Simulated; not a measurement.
# Cu4O2Cl4, PBE: a self-consistent calculation at fixed positions

Program: an electronic-structure code (development build), plane waves with its own PAW datasets. The cell is strained, with displaced atoms. It was generated, and needn't be a real material.

## Input

Lengths are in Å, energies in eV and positions fractional. Keys for the starting density, mixing and convergence are left out.

```yaml
crystal:
  lattice:
    - [0.014654, 4.807019, 3.774443]
    - [-0.010004, -4.764496, 3.71972]
    - [4.889367, -0.008809, -3.74406]
  atoms:
    - { symbol: Cu, position: [0.026143, 0.012393, 0.01127] }
    - { symbol: Cu, position: [0.487219, 0.984589, 0.491002] }
    - { symbol: Cu, position: [0.530055, 0.996839, 0.044919] }
    - { symbol: Cu, position: [0.495545, 0.492124, 0.488486] }
    - { symbol: O, position: [0.363042, 0.144178, 0.231501] }
    - { symbol: O, position: [0.636467, 0.867373, 0.724807] }
    - { symbol: Cl, position: [0.08708, 0.821648, 0.682692] }
    - { symbol: Cl, position: [0.709064, 0.454064, 0.834999] }
    - { symbol: Cl, position: [0.888012, 0.118992, 0.333523] }
    - { symbol: Cl, position: [0.329572, 0.572011, 0.143423] }
kpoints:
  mp_grid: { grid: [4, 4, 4], shift: [0.0, 0.0, 0.5] }
magnetization:
  spin_polarized: false
scf:
  occupations: { method: fermi_dirac }
  lower_state_search: "off"
hamiltonian:
  pseudopotentials: { kind: paw }
  xc: pbe
basis:
  ecutwfc: 420
```

## Result

- Free energy: -31952.3351 eV per cell, -3195.2335 eV per atom (its zero depends on the PAW datasets)
- Energy extrapolated to zero smearing: -31952.2236 eV per cell
- Valence electrons: 116
- k-points at the start of the run: 32
- Spin: not polarised

Electrons near each atom are the smooth valence density's integral over a sphere (radii in Å: Cu 1.40, O 0.95, Cl 1.28). The spheres may overlap, only waves up to 11 Å⁻¹ are summed, and the values aren't ionic charges.

| Atom | Electrons |
|---|---|
| Cu 1 | 19.21 |
| Cu 2 | 18.68 |
| Cu 3 | 19.02 |
| Cu 4 | 19.18 |
| O 5 | 5.75 |
| O 6 | 5.62 |
| Cl 7 | 6.27 |
| Cl 8 | 6.24 |
| Cl 9 | 6.44 |
| Cl 10 | 6.25 |

Long-wave Fourier components of the smooth valence density, as its integral over the cell times exp(-iG·r), in electrons:

| h k l | d, Å | Re | Im |
|---|---|---|---|
| 1 0 0 | 5.082 | -36.1 | -0.18 |
| 1 0 -1 | 5.064 | 38.4 | -7.09 |
| 0 1 -1 | 5.037 | 36.9 | 4.95 |
| 0 1 0 | 5.027 | 37.0 | 1.64 |
| 0 0 1 | 4.892 | 0.33 | -7.38 |
| 1 -1 0 | 4.785 | 2.14 | 2.00 |
| 1 1 -1 | 3.747 | -3.43 | -2.58 |
| 1 -1 1 | 3.429 | 6.43 | 2.05 |
| 1 -1 -1 | 3.412 | -4.63 | -0.85 |
| 1 1 0 | 2.976 | 2.05 | -1.36 |
| 1 1 -2 | 2.973 | -1.87 | -11.4 |
| 2 0 -1 | 2.967 | -22.1 | -4.59 |
| 0 2 -1 | 2.934 | 20.3 | 0.33 |
| 1 0 1 | 2.863 | 17.6 | 6.01 |

This state isn't known to be the ground state.
